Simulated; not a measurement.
# B4Ni4, PBE: a self-consistent calculation at fixed positions

Program: an electronic-structure code (development build), plane waves with its own PAW datasets. The cell is a known structure type with other elements put in, at an estimated volume. It was generated, and needn't be a real material.

## Input

Lengths are in Å, energies in eV and positions fractional. Keys for the starting density, mixing and convergence are left out.

```yaml
crystal:
  lattice:
    - [5.467085, 0.0, 0.0]
    - [0.0, 3.222373, 0.0]
    - [0.0, 0.0, 4.23132]
  atoms:
    - { symbol: B, position: [0.181, 0.25, 0.128] }
    - { symbol: B, position: [0.319, 0.75, 0.628] }
    - { symbol: B, position: [0.681, 0.25, 0.372] }
    - { symbol: B, position: [0.819, 0.75, 0.872] }
    - { symbol: Ni, position: [0.037, 0.25, 0.615] }
    - { symbol: Ni, position: [0.463, 0.75, 0.115] }
    - { symbol: Ni, position: [0.537, 0.25, 0.885] }
    - { symbol: Ni, position: [0.963, 0.75, 0.385] }
kpoints:
  mp_grid: { grid: [4, 6, 4], shift: [0.0, 0.0, 0.0] }
magnetization:
  spin_polarized: false
scf:
  occupations: { method: gaussian, width: 0.2216 }
  lower_state_search: "off"
hamiltonian:
  pseudopotentials: { kind: paw }
  xc: pbe
basis:
  ecutwfc: 420
```

## Result

- Free energy: -23973.9872 eV per cell, -2996.7484 eV per atom (its zero depends on the PAW datasets)
- Energy extrapolated to zero smearing: -23973.9247 eV per cell
- Valence electrons: 84
- k-points at the start of the run: 36
- Spin: not polarised

Electrons near each atom are the smooth valence density's integral over a sphere (radii in Å: B 1.15, Ni 1.38). The spheres may overlap, only waves up to 11 Å⁻¹ are summed, and the values aren't ionic charges.

| Atom | Electrons |
|---|---|
| B 1 | 2.60 |
| B 2 | 2.60 |
| B 3 | 2.60 |
| B 4 | 2.60 |
| Ni 5 | 19.12 |
| Ni 6 | 19.12 |
| Ni 7 | 19.12 |
| Ni 8 | 19.12 |

Long-wave Fourier components of the smooth valence density, as the integral over the cell of the density times exp(-iG·r), in electrons:

| h k l | d, Å | Re | Im |
|---|---|---|---|
| 1 0 1 | 3.346 | -39.9 | 0.00 |
| 1 0 -1 | 3.346 | -39.9 | 0.00 |
| 2 0 0 | 2.733 | 43.5 | 0.00 |
| 0 1 1 | 2.564 | 30.3 | 0.00 |
| 0 1 -1 | 2.564 | -30.3 | 0.00 |
| 1 1 1 | 2.321 | 6.32 | 0.00 |
| 1 1 -1 | 2.321 | 6.32 | 0.00 |
| 1 -1 1 | 2.321 | -6.32 | 0.00 |
| 1 -1 -1 | 2.321 | -6.32 | 0.00 |
| 2 0 1 | 2.296 | 12.2 | 0.00 |
| 2 0 -1 | 2.296 | -12.2 | 0.00 |
| 0 0 2 | 2.116 | 5.51 | 0.00 |
| 2 1 0 | 2.084 | -20.8 | 0.00 |
| 2 -1 0 | 2.084 | 20.8 | 0.00 |

This state isn't known to be the ground state. Spin polarisation was switched off, and a magnetic state may lie much lower.
